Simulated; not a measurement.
# PtF6, r2SCAN: a self-consistent calculation at fixed positions

Program: an electronic-structure code (development build), plane waves with its own PAW datasets. The cell is a crystal's, with a point defect. It was generated, and needn't be a real material. It carries a charge of -2 e.

## Input

Lengths are in Å, energies in eV and positions fractional. Keys for the starting density, mixing and convergence are left out.

```yaml
crystal:
  lattice:
    - [4.920074, 0.155614, 0.057221]
    - [-2.325271, 4.132513, 0.038065]
    - [-0.035644, -2.733952, 4.563894]
  atoms:
    - { symbol: Pt, position: [0.480492, 0.00477, 0.482998] }
    - { symbol: F, position: [0.245991, 0.172119, 0.741069] }
    - { symbol: F, position: [0.610996, 0.864073, 0.714877] }
    - { symbol: F, position: [0.905888, 0.46611, 0.720537] }
    - { symbol: F, position: [0.759161, 0.823679, 0.27631] }
    - { symbol: F, position: [0.428043, 0.210626, 0.295933] }
    - { symbol: F, position: [0.078965, 0.548712, 0.265652] }
kpoints:
  mp_grid: { grid: [4, 5, 4], shift: [0.5, 0.5, 0.5] }
magnetization:
  spin_polarized: false
scf:
  occupations: { method: cold, width: 0.1842 }
  lower_state_search: "off"
hamiltonian:
  pseudopotentials: { kind: paw }
  xc: r2scan
total_charge: -2
basis:
  ecutwfc: 500
```

## Result

- Free energy: -17381.3473 eV per cell, -2483.0496 eV per atom (its zero depends on the PAW datasets)
- Energy extrapolated to zero smearing: -17381.3473 eV per cell
- Valence electrons: 62
- k-points at the start of the run: 40
- Spin: not polarised

Electrons near each atom are the smooth valence density's integral over a sphere (radii in Å: Pt 1.40, F 0.96). The spheres may overlap, only waves up to 11 Å⁻¹ are summed, and the values aren't ionic charges.

| Atom | Electrons |
|---|---|
| Pt 1 | 18.13 |
| F 2 | 6.75 |
| F 3 | 6.84 |
| F 4 | 6.74 |
| F 5 | 6.73 |
| F 6 | 6.92 |
| F 7 | 6.77 |

Long-wave Fourier components of the smooth valence density, as the integral over the cell of the density times exp(-iG·r), in electrons:

| h k l | d, Å | Re | Im |
|---|---|---|---|
| 0 0 1 | 4.606 | -20.3 | -1.34 |
| 1 0 0 | 4.203 | -12.4 | 0.20 |
| 0 1 -1 | 3.987 | -16.8 | -0.71 |
| 1 -1 0 | 3.952 | -12.2 | -3.24 |
| 0 1 0 | 3.640 | 11.6 | -1.01 |
| 1 0 -1 | 3.631 | 13.8 | -1.02 |
| 1 -1 1 | 3.549 | 8.62 | 2.50 |
| 1 0 1 | 2.756 | 9.96 | 1.43 |
| 1 -1 -1 | 2.645 | 12.1 | 1.61 |
| 0 1 -2 | 2.629 | 8.12 | -2.49 |
| 1 1 -1 | 2.502 | -3.40 | 0.73 |
| 2 -1 0 | 2.456 | -7.75 | 1.70 |
| 1 -2 1 | 2.370 | -5.41 | 0.93 |
| 0 1 1 | 2.342 | -5.50 | 1.43 |

This state isn't known to be the ground state.
